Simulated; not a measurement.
# Mg2NbMoN4, PBE: a self-consistent calculation at fixed positions

Program: an electronic-structure code (development build), plane waves with its own PAW datasets. The cell is a crystal's, with a point defect. It was generated, and needn't be a real material.

## Input

Lengths are in Å, energies in eV and positions fractional. Keys for the starting density, mixing and convergence are left out.

```yaml
crystal:
  lattice:
    - [2.967523, 0.004902, -0.026192]
    - [-1.479511, 2.54844, 0.009111]
    - [-0.094933, -0.016679, 10.643262]
  atoms:
    - { symbol: Mg, position: [0.028117, 0.030115, 0.002135] }
    - { symbol: Mg, position: [0.02455, 0.057398, 0.505137] }
    - { symbol: Nb, position: [0.324186, 0.63625, 0.751586] }
    - { symbol: Mo, position: [0.672612, 0.337783, 0.241537] }
    - { symbol: "N", position: [0.362901, 0.659023, 0.139976] }
    - { symbol: "N", position: [0.675672, 0.372871, 0.643015] }
    - { symbol: "N", position: [0.357088, 0.647632, 0.362851] }
    - { symbol: "N", position: [0.669026, 0.349011, 0.862874] }
kpoints:
  mp_grid: { grid: [7, 7, 2], shift: [0.5, 0.0, 0.0] }
magnetization:
  spin_polarized: false
scf:
  occupations: { method: fermi_dirac }
  lower_state_search: "off"
hamiltonian:
  pseudopotentials: { kind: paw }
  xc: pbe
basis:
  ecutwfc: 420
```

## Result

- Free energy: -14897.9926 eV per cell, -1862.2491 eV per atom (its zero depends on the PAW datasets)
- Energy extrapolated to zero smearing: -14897.9658 eV per cell
- Valence electrons: 67
- k-points at the start of the run: 50
- Spin: not polarised

Electrons near each atom are the smooth valence density's integral over a sphere (radii in Å: Mg 1.40, Nb 1.40, Mo 1.40, N 1.02). The spheres may overlap, only waves up to 11 Å⁻¹ are summed, and the values aren't ionic charges.

| Atom | Electrons |
|---|---|
| Mg 1 | 9.43 |
| Mg 2 | 9.39 |
| Nb 3 | 12.35 |
| Mo 4 | 13.41 |
| N 5 | 5.17 |
| N 6 | 5.15 |
| N 7 | 4.96 |
| N 8 | 5.12 |

Long-wave Fourier components of the smooth valence density, as its integral over the cell times exp(-iG·r), in electrons:

| h k l | d, Å | Re | Im |
|---|---|---|---|
| 0 0 1 | 10.642 | 0.90 | -0.72 |
| 0 0 2 | 5.321 | -7.39 | -1.66 |
| 0 0 3 | 3.547 | -1.50 | 1.09 |
| 0 0 4 | 2.660 | 14.1 | 0.60 |
| 1 0 0 | 2.569 | 0.88 | -0.79 |
| 1 -1 0 | 2.561 | 3.88 | 1.29 |
| 0 1 0 | 2.551 | -1.58 | -4.52 |
| 1 0 -1 | 2.507 | -3.29 | -1.09 |
| 1 -1 -1 | 2.498 | 1.58 | -2.25 |
| 1 0 1 | 2.487 | 2.55 | 1.48 |
| 1 -1 1 | 2.482 | -2.23 | -0.83 |
| 0 1 -1 | 2.482 | 2.59 | 1.21 |
| 0 1 1 | 2.479 | -1.80 | 0.10 |
| 1 0 -2 | 2.329 | 17.6 | -2.49 |

This state isn't known to be the ground state.
